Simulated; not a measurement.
# Ge2P6AgNO2, r2SCAN: a self-consistent calculation at fixed positions

Program: an electronic-structure code (development build), plane waves with its own PAW datasets. The cell is a stack of two films. It was generated, and needn't be a real material.

## Input

Lengths are in Å, energies in eV and positions fractional. Keys for the starting density, mixing and convergence are left out.

```yaml
crystal:
  lattice:
    - [4.502843, -0.15017, 0.028664]
    - [0.420869, -4.658706, 0.125135]
    - [0.055615, -0.240072, 9.415657]
  atoms:
    - { symbol: Ge, position: [0.999833, 0.817658, 0.179665] }
    - { symbol: Ge, position: [0.504315, 0.319876, 0.482032] }
    - { symbol: P, position: [0.574379, 0.83913, 0.525746] }
    - { symbol: P, position: [0.028792, 0.397869, 0.527368] }
    - { symbol: P, position: [0.52903, 0.342051, 0.1623] }
    - { symbol: P, position: [0.925274, 0.309521, 0.130772] }
    - { symbol: P, position: [0.981982, 0.789934, 0.496045] }
    - { symbol: P, position: [0.473666, 0.740019, 0.136666] }
    - { symbol: Ag, position: [0.269476, 0.804752, 0.741327] }
    - { symbol: "N", position: [0.859669, 0.405899, 0.884159] }
    - { symbol: O, position: [0.745604, 0.638699, 0.861929] }
    - { symbol: O, position: [0.095542, 0.298217, 0.870558] }
kpoints:
  mp_grid: { grid: [4, 4, 2], shift: [0.0, 0.0, 0.0] }
magnetization:
  spin_polarized: false
scf:
  occupations: { method: gaussian, width: 0.1494 }
  lower_state_search: "off"
hamiltonian:
  pseudopotentials: { kind: paw }
  xc: r2scan
basis:
  ecutwfc: 500
```

## Result

- Free energy: -22270.6986 eV per cell, -1855.8915 eV per atom (its zero depends on the PAW datasets)
- Energy extrapolated to zero smearing: -22270.6659 eV per cell
- Valence electrons: 94
- k-points at the start of the run: 20
- Spin: not polarised

Electrons near each atom are the smooth valence density's integral over a sphere (radii in Å: Ge 1.40, P 1.39, Ag 1.40, N 1.02, O 0.95). The spheres may overlap, only waves up to 11 Å⁻¹ are summed, and the values aren't ionic charges.

| Atom | Electrons |
|---|---|
| Ge 1 | 13.25 |
| Ge 2 | 13.27 |
| P 3 | 5.35 |
| P 4 | 5.34 |
| P 5 | 5.69 |
| P 6 | 5.30 |
| P 7 | 5.70 |
| P 8 | 5.29 |
| Ag 9 | 17.95 |
| N 10 | 6.96 |
| O 11 | 6.18 |
| O 12 | 6.25 |

Long-wave Fourier components of the smooth valence density, as its integral over the cell times exp(-iG·r), in electrons:

| h k l | d, Å | Re | Im |
|---|---|---|---|
| 0 0 1 | 9.406 | -2.27 | 7.16 |
| 0 0 2 | 4.703 | -5.14 | -5.15 |
| 0 1 0 | 4.638 | -6.29 | 13.1 |
| 1 0 0 | 4.471 | 4.67 | -7.08 |
| 0 1 1 | 4.247 | -6.82 | 4.31 |
| 0 1 -1 | 4.077 | 5.30 | 8.51 |
| 1 0 1 | 4.048 | 27.8 | 0.34 |
| 1 0 -1 | 4.028 | 3.59 | 7.26 |
| 1 1 0 | 3.436 | 12.4 | 0.26 |
| 0 1 2 | 3.390 | 1.52 | -34.6 |
| 1 1 1 | 3.274 | 17.0 | -13.4 |
| 1 0 2 | 3.251 | -16.1 | 11.6 |
| 1 0 -2 | 3.230 | -6.32 | 15.9 |
| 0 1 -2 | 3.220 | -22.3 | -15.1 |

This state isn't known to be the ground state.
